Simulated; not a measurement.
# ZrRb2Cl6, PBE: a self-consistent calculation at fixed positions

Program: an electronic-structure code (development build), plane waves with its own PAW datasets. The cell is a known structure type with other elements put in, at an estimated volume. It was generated, and needn't be a real material.

## Input

Lengths are in Å, energies in eV and positions fractional. Keys for the starting density, mixing and convergence are left out.

```yaml
crystal:
  lattice:
    - [0.0, 5.191944, 5.191944]
    - [5.191944, 0.0, 5.191944]
    - [5.191944, 5.191944, 0.0]
  atoms:
    - { symbol: Zr, position: [0.0, 0.0, 0.0] }
    - { symbol: Rb, position: [0.25, 0.25, 0.25] }
    - { symbol: Rb, position: [0.75, 0.75, 0.75] }
    - { symbol: Cl, position: [0.765, 0.235, 0.235] }
    - { symbol: Cl, position: [0.235, 0.765, 0.235] }
    - { symbol: Cl, position: [0.235, 0.765, 0.765] }
    - { symbol: Cl, position: [0.765, 0.235, 0.765] }
    - { symbol: Cl, position: [0.235, 0.235, 0.765] }
    - { symbol: Cl, position: [0.765, 0.765, 0.235] }
kpoints:
  mp_grid: { grid: [3, 3, 3], shift: [0.0, 0.0, 0.0] }
magnetization:
  spin_polarized: false
scf:
  occupations: { method: gaussian, width: 0.0186 }
  lower_state_search: "off"
hamiltonian:
  pseudopotentials: { kind: paw }
  xc: pbe
basis:
  ecutwfc: 420
```

## Result

- Free energy: -17213.2900 eV per cell, -1912.5878 eV per atom (its zero depends on the PAW datasets)
- Energy extrapolated to zero smearing: -17213.2900 eV per cell
- Valence electrons: 72
- k-points at the start of the run: 4
- Spin: not polarised

Electrons near each atom are the smooth valence density's integral over a sphere (radii in Å: Zr 1.40, Rb 1.40, Cl 1.28). The spheres may overlap, only waves up to 11 Å⁻¹ are summed, and the values aren't ionic charges.

| Atom | Electrons |
|---|---|
| Zr 1 | 10.08 |
| Rb 2 | 7.43 |
| Rb 3 | 7.43 |
| Cl 4 | 6.26 |
| Cl 5 | 6.26 |
| Cl 6 | 6.26 |
| Cl 7 | 6.26 |
| Cl 8 | 6.26 |
| Cl 9 | 6.26 |

Long-wave Fourier components of the smooth valence density, as its integral over the cell times exp(-iG·r), in electrons:

| h k l | d, Å | Re | Im |
|---|---|---|---|
| 0 0 1 | 5.995 | 12.9 | 0.00 |
| 0 1 0 | 5.995 | 12.9 | 0.00 |
| 1 0 0 | 5.995 | 12.9 | 0.00 |
| 1 1 1 | 5.995 | 12.9 | 0.00 |
| 0 1 1 | 5.192 | 7.29 | 0.00 |
| 1 0 1 | 5.192 | 7.29 | 0.00 |
| 1 1 0 | 5.192 | 7.29 | 0.00 |
| 1 2 1 | 3.671 | 8.79 | 0.00 |
| 2 1 1 | 3.671 | 8.79 | 0.00 |
| 0 1 -1 | 3.671 | 8.79 | 0.00 |
| 1 0 -1 | 3.671 | 8.79 | 0.00 |
| 1 1 2 | 3.671 | 8.79 | 0.00 |
| 1 -1 0 | 3.671 | 8.79 | 0.00 |
| 0 1 2 | 3.131 | 5.36 | 0.00 |

This state isn't known to be the ground state.
